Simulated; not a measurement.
# Fe2O4, PBE +U: a self-consistent calculation at fixed positions

Program: an electronic-structure code (development build), plane waves with its own PAW datasets. The cell is a known structure type with other elements put in, at an estimated volume. It was generated, and needn't be a real material.

## Input

Lengths are in Å, energies in eV and positions fractional. Keys for the starting density, mixing and convergence are left out.

```yaml
crystal:
  lattice:
    - [4.52941163, 0.0, 0.0]
    - [0.0, 4.52941163, 0.0]
    - [0.0, 0.0, 2.97741633]
  atoms:
    - { symbol: Fe, position: [0.0, 0.0, 0.0], spin: 4.0 }
    - { symbol: Fe, position: [0.5, 0.5, 0.5], spin: 4.0 }
    - { symbol: O, position: [0.304, 0.304, 0.0] }
    - { symbol: O, position: [0.696, 0.696, 0.0] }
    - { symbol: O, position: [0.804, 0.196, 0.5] }
    - { symbol: O, position: [0.196, 0.804, 0.5] }
kpoints:
  mp_grid: { grid: [4, 4, 6], shift: [0.0, 0.0, 0.5] }
magnetization:
  spin_polarized: true
scf:
  occupations: { method: fermi_dirac }
hamiltonian:
  pseudopotentials: { kind: paw }
  xc: pbe
  hubbard:
    sites: [{ species: Fe, l: d, u_eff: 3.92 }]
    projectors: all-electron-ortho-atomic
basis:
  ecutwfc: 420
```

## Result

- Free energy: -11222.6265 eV per cell, -1870.4378 eV per atom (its zero depends on the PAW datasets)
- Energy extrapolated to zero smearing: -11222.6045 eV per cell
- Valence electrons: 56
- k-points at the start of the run: 18
- Spin: collinear
- Total spin moment of the cell: about 8.0 μB

Electrons near each atom are the smooth valence density's integral over a sphere (radii in Å: Fe 1.40, O 0.95). The spheres may overlap, only waves up to 11 Å⁻¹ are summed, and the values aren't ionic charges. The spin moments are the program's own, from other spheres that don't overlap.

| Atom | Electrons | Spin moment, μB |
|---|---|---|
| Fe 1 | 16.24 | 3.50 |
| Fe 2 | 16.24 | 3.50 |
| O 3 | 5.65 | 0.07 |
| O 4 | 5.65 | 0.07 |
| O 5 | 5.65 | 0.07 |
| O 6 | 5.65 | 0.07 |

Long-wave Fourier components of the smooth valence density, as its integral over the cell times exp(-iG·r), in electrons:

| h k l | d, Å | Re | Im |
|---|---|---|---|
| 1 1 0 | 3.203 | 24.9 | 0.00 |
| 1 -1 0 | 3.203 | 24.9 | 0.00 |
| 0 1 1 | 2.488 | 14.7 | 0.00 |
| 0 1 -1 | 2.488 | 14.7 | 0.00 |
| 1 0 1 | 2.488 | 14.7 | 0.00 |
| 1 0 -1 | 2.488 | 14.7 | 0.00 |
| 0 2 0 | 2.265 | 7.70 | 0.00 |
| 2 0 0 | 2.265 | 7.70 | 0.00 |
| 1 1 1 | 2.181 | -12.0 | 0.00 |
| 1 1 -1 | 2.181 | -12.0 | 0.00 |
| 1 -1 1 | 2.181 | 12.0 | 0.00 |
| 1 -1 -1 | 2.181 | 12.0 | 0.00 |
| 1 2 0 | 2.026 | 7.25 | 0.00 |
| 1 -2 0 | 2.026 | -7.25 | 0.00 |

This state isn't known to be the ground state.
